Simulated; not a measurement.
# Co2In2S2, LDA: a self-consistent calculation at fixed positions

Program: an electronic-structure code (development build), plane waves with its own PAW datasets. The cell is a known structure type with other elements put in, at an estimated volume. It was generated, and needn't be a real material.

## Input

Lengths are in Å, energies in eV and positions fractional. Keys for the starting density, mixing and convergence are left out.

```yaml
crystal:
  lattice:
    - [4.868836, 0.0, 0.0]
    - [0.0, 5.846999, 0.0]
    - [0.0, 0.0, 3.604917]
  atoms:
    - { symbol: Co, position: [0.2806, 0.0, 0.0] }
    - { symbol: Co, position: [0.7194, 0.5, 0.5] }
    - { symbol: In, position: [0.0412, 0.374, 0.0] }
    - { symbol: In, position: [0.9588, 0.874, 0.5] }
    - { symbol: S, position: [0.454, 0.6337, 0.0] }
    - { symbol: S, position: [0.546, 0.1337, 0.5] }
kpoints:
  mp_grid: { grid: [4, 3, 5], shift: [0.5, 0.0, 0.0] }
magnetization:
  spin_polarized: false
scf:
  occupations: { method: fermi_dirac }
  lower_state_search: "off"
hamiltonian:
  pseudopotentials: { kind: paw }
  xc: lda
basis:
  ecutwfc: 420
```

## Result

- Free energy: -22779.7275 eV per cell, -3796.6212 eV per atom (its zero depends on the PAW datasets)
- Energy extrapolated to zero smearing: -22779.6221 eV per cell
- Valence electrons: 72
- k-points at the start of the run: 12
- Spin: not polarised

Electrons near each atom are the smooth valence density's integral over a sphere (radii in Å: Co 1.39, In 1.40, S 1.32). The spheres may overlap, only waves up to 11 Å⁻¹ are summed, and the values aren't ionic charges.

| Atom | Electrons |
|---|---|
| Co 1 | 17.00 |
| Co 2 | 17.00 |
| In 3 | 11.67 |
| In 4 | 11.67 |
| S 5 | 5.36 |
| S 6 | 5.36 |

Long-wave Fourier components of the smooth valence density, as its integral over the cell times exp(-iG·r), in electrons:

| h k l | d, Å | Re | Im |
|---|---|---|---|
| 1 0 0 | 4.869 | 5.80 | 0.00 |
| 1 1 0 | 3.741 | -1.79 | -22.8 |
| 1 -1 0 | 3.741 | 1.79 | -22.8 |
| 0 1 1 | 3.069 | 11.2 | -7.00 |
| 0 1 -1 | 3.069 | 11.2 | -7.00 |
| 0 2 0 | 2.924 | 24.2 | 9.82 |
| 1 0 1 | 2.897 | 0.00 | -29.5 |
| 1 0 -1 | 2.897 | 0.00 | -29.5 |
| 1 1 1 | 2.596 | -10.8 | -11.7 |
| 1 1 -1 | 2.596 | -10.8 | -11.7 |
| 1 -1 1 | 2.596 | -10.8 | 11.7 |
| 1 -1 -1 | 2.596 | -10.8 | 11.7 |
| 1 2 0 | 2.506 | -4.07 | 15.5 |
| 1 -2 0 | 2.506 | -4.07 | -15.5 |

This state isn't known to be the ground state.
